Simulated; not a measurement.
# Nb4Se4I4, PBE: a self-consistent calculation at fixed positions

Program: an electronic-structure code (development build), plane waves with its own PAW datasets. The cell is strained, with displaced atoms. It was generated, and needn't be a real material.

## Input

Lengths are in Å, energies in eV and positions fractional. Keys for the starting density, mixing and convergence are left out.

```yaml
crystal:
  lattice:
    - [0.014098, 5.485709, 5.4221]
    - [5.413529, 0.022198, 5.413999]
    - [5.403145, 5.467225, 0.032582]
  atoms:
    - { symbol: Nb, position: [0.412792, 0.409941, 0.395751] }
    - { symbol: Nb, position: [0.737893, 0.38498, 0.486025] }
    - { symbol: Nb, position: [0.372425, 0.425255, 0.797425] }
    - { symbol: Nb, position: [0.42076, 0.804812, 0.411752] }
    - { symbol: Se, position: [0.607065, 0.591906, 0.678289] }
    - { symbol: Se, position: [0.128822, 0.624521, 0.618129] }
    - { symbol: Se, position: [0.636835, 0.586741, 0.152622] }
    - { symbol: Se, position: [0.645923, 0.109628, 0.607024] }
    - { symbol: I, position: [0.081972, 0.131283, 0.127726] }
    - { symbol: I, position: [0.59991, 0.130228, 0.163673] }
    - { symbol: I, position: [0.160182, 0.100006, 0.632109] }
    - { symbol: I, position: [0.173657, 0.62887, 0.112844] }
kpoints:
  mp_grid: { grid: [3, 3, 3], shift: [0.0, 0.5, 0.0] }
magnetization:
  spin_polarized: false
scf:
  occupations: { method: fermi_dirac }
  lower_state_search: "off"
hamiltonian:
  pseudopotentials: { kind: paw }
  xc: pbe
basis:
  ecutwfc: 420
```

## Result

- Free energy: -70140.6307 eV per cell, -5845.0526 eV per atom (its zero depends on the PAW datasets)
- Energy extrapolated to zero smearing: -70140.5131 eV per cell
- Valence electrons: 184
- k-points at the start of the run: 14
- Spin: not polarised

Electrons near each atom are the smooth valence density's integral over a sphere (radii in Å: Nb 1.40, Se 1.40, I 1.40). The spheres may overlap, only waves up to 11 Å⁻¹ are summed, and the values aren't ionic charges.

| Atom | Electrons |
|---|---|
| Nb 1 | 11.84 |
| Nb 2 | 12.09 |
| Nb 3 | 11.75 |
| Nb 4 | 11.47 |
| Se 5 | 15.71 |
| Se 6 | 15.39 |
| Se 7 | 15.46 |
| Se 8 | 15.49 |
| I 9 | 15.07 |
| I 10 | 15.18 |
| I 11 | 15.14 |
| I 12 | 15.14 |

Long-wave Fourier components of the smooth valence density, as its integral over the cell times exp(-iG·r), in electrons:

| h k l | d, Å | Re | Im |
|---|---|---|---|
| 1 1 1 | 6.288 | -14.0 | 2.59 |
| 1 0 0 | 6.266 | -31.4 | -11.2 |
| 0 1 0 | 6.254 | -25.2 | -11.0 |
| 0 0 1 | 6.238 | -26.5 | -4.94 |
| 1 0 1 | 5.465 | 20.9 | -0.59 |
| 1 1 0 | 5.402 | 29.4 | 2.13 |
| 0 1 1 | 5.401 | 2.81 | -2.89 |
| 2 1 1 | 3.856 | 4.69 | -21.5 |
| 1 1 2 | 3.843 | 2.32 | -4.42 |
| 1 -1 0 | 3.840 | 4.27 | -0.12 |
| 1 2 1 | 3.828 | 3.79 | 0.97 |
| 0 1 -1 | 3.828 | 2.34 | 7.35 |
| 1 0 -1 | 3.811 | 7.85 | -7.59 |
| 2 1 2 | 3.297 | -1.44 | 3.49 |

This state isn't known to be the ground state.
